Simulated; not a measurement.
# CB2TbPt2, PBE: a self-consistent calculation at fixed positions

Program: an electronic-structure code (development build), plane waves with its own PAW datasets. The cell is a known structure type with other elements put in, then strained and with its atoms displaced. It was generated, and needn't be a real material.

## Input

Lengths are in Å, energies in eV and positions fractional. Keys for the starting density, mixing and convergence are left out.

```yaml
crystal:
  lattice:
    - [0.000489, 3.617249, 0.000354]
    - [3.615209, 0.000489, 0.000249]
    - [1.807483, 1.808348, -5.323918]
  atoms:
    - { symbol: C, position: [0.945802, 0.951982, 0.010028] }
    - { symbol: B, position: [0.171753, 0.210897, 0.682621] }
    - { symbol: B, position: [0.858915, 0.837385, 0.302177] }
    - { symbol: Tb, position: [0.498607, 0.489229, 0.994684] }
    - { symbol: Pt, position: [0.734931, 0.25428, 0.487046] }
    - { symbol: Pt, position: [0.274454, 0.744694, 0.503535] }
kpoints:
  mp_grid: { grid: [5, 5, 4], shift: [0.5, 0.5, 0.0] }
magnetization:
  spin_polarized: false
scf:
  occupations: { method: fermi_dirac }
  lower_state_search: "off"
hamiltonian:
  pseudopotentials: { kind: paw }
  xc: pbe
basis:
  ecutwfc: 420
```

## Result

- Free energy: -35547.9732 eV per cell, -5924.6622 eV per atom (its zero depends on the PAW datasets)
- Energy extrapolated to zero smearing: -35547.5916 eV per cell
- Valence electrons: 65
- k-points at the start of the run: 51
- Spin: not polarised

Electrons near each atom are the smooth valence density's integral over a sphere (radii in Å: C 1.06, B 1.15, Tb 1.40, Pt 1.40). The spheres may overlap, only waves up to 11 Å⁻¹ are summed, and the values aren't ionic charges.

| Atom | Electrons |
|---|---|
| C 1 | 3.94 |
| B 2 | 3.72 |
| B 3 | 3.77 |
| Tb 4 | 17.03 |
| Pt 5 | 17.95 |
| Pt 6 | 18.00 |

Long-wave Fourier components of the smooth valence density, as its integral over the cell times exp(-iG·r), in electrons:

| h k l | d, Å | Re | Im |
|---|---|---|---|
| 0 0 1 | 5.324 | -12.6 | -0.66 |
| 1 0 0 | 3.425 | -11.4 | 0.74 |
| 1 0 1 | 3.425 | -4.02 | 0.12 |
| 0 1 0 | 3.423 | -9.67 | -0.23 |
| 0 1 1 | 3.423 | -8.24 | -0.91 |
| 0 0 2 | 2.662 | 30.0 | 1.37 |
| 1 1 1 | 2.557 | -4.46 | 1.70 |
| 1 -1 0 | 2.557 | -3.99 | 0.21 |
| 1 0 -1 | 2.534 | -8.95 | 1.28 |
| 1 0 2 | 2.533 | -14.2 | -0.46 |
| 0 1 -1 | 2.533 | -8.71 | 0.78 |
| 0 1 2 | 2.533 | -8.61 | -0.83 |
| 1 1 0 | 2.305 | 25.4 | 1.62 |
| 1 1 2 | 2.305 | 25.8 | 2.70 |

This state isn't known to be the ground state.
